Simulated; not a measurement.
# CsFe2Si2, a composed functional: a self-consistent calculation at fixed positions

Program: an electronic-structure code (development build), plane waves with its own PAW datasets. The cell is a known structure type with other elements put in, at an estimated volume. It was generated, and needn't be a real material.

## Input

Lengths are in Å, energies in eV and positions fractional. Keys for the starting density, mixing and convergence are left out.

```yaml
crystal:
  lattice:
    - [0.0, 3.732652, 0.0]
    - [3.732652, 0.0, 0.0]
    - [1.866326, 1.866326, -6.798069]
  atoms:
    - { symbol: Cs, position: [0.0, 0.0, 0.0] }
    - { symbol: Fe, position: [0.75, 0.25, 0.5] }
    - { symbol: Fe, position: [0.25, 0.75, 0.5] }
    - { symbol: Si, position: [0.37, 0.37, 0.26] }
    - { symbol: Si, position: [0.63, 0.63, 0.74] }
kpoints:
  mp_grid: { grid: [5, 5, 3], shift: [0.0, 0.0, 0.0] }
magnetization:
  spin_polarized: false
scf:
  occupations: { method: fermi_dirac }
  lower_state_search: "off"
hamiltonian:
  pseudopotentials: { kind: paw }
  xc: { exchange: r2scan, correlation: pbesol }
basis:
  ecutwfc: 500
```

## Result

- Free energy: -15954.0547 eV per cell, -3190.8109 eV per atom (its zero depends on the PAW datasets)
- Energy extrapolated to zero smearing: -15953.9443 eV per cell
- Valence electrons: 49
- k-points at the start of the run: 24
- Spin: not polarised

Electrons near each atom are the smooth valence density's integral over a sphere (radii in Å: Cs 1.40, Fe 1.40, Si 1.40). The spheres may overlap, only waves up to 11 Å⁻¹ are summed, and the values aren't ionic charges.

| Atom | Electrons |
|---|---|
| Cs 1 | 6.85 |
| Fe 2 | 15.71 |
| Fe 3 | 15.71 |
| Si 4 | 3.35 |
| Si 5 | 3.35 |

Long-wave Fourier components of the smooth valence density, as its integral over the cell times exp(-iG·r), in electrons:

| h k l | d, Å | Re | Im |
|---|---|---|---|
| 0 0 1 | 6.798 | -23.1 | 0.00 |
| 0 1 0 | 3.599 | 1.79 | 0.00 |
| 1 0 0 | 3.599 | 1.79 | 0.00 |
| 0 1 1 | 3.599 | 1.79 | 0.00 |
| 1 0 1 | 3.599 | 1.79 | 0.00 |
| 0 0 2 | 3.399 | 25.2 | 0.00 |
| 0 1 2 | 2.881 | 4.13 | 0.00 |
| 0 1 -1 | 2.881 | 4.13 | 0.00 |
| 1 0 2 | 2.881 | 4.13 | 0.00 |
| 1 0 -1 | 2.881 | 4.13 | 0.00 |
| 1 1 1 | 2.639 | -17.5 | 0.00 |
| 1 -1 0 | 2.639 | -17.5 | 0.00 |
| 1 1 0 | 2.460 | 21.8 | 0.00 |
| 1 1 2 | 2.460 | 21.8 | 0.00 |

This state isn't known to be the ground state.
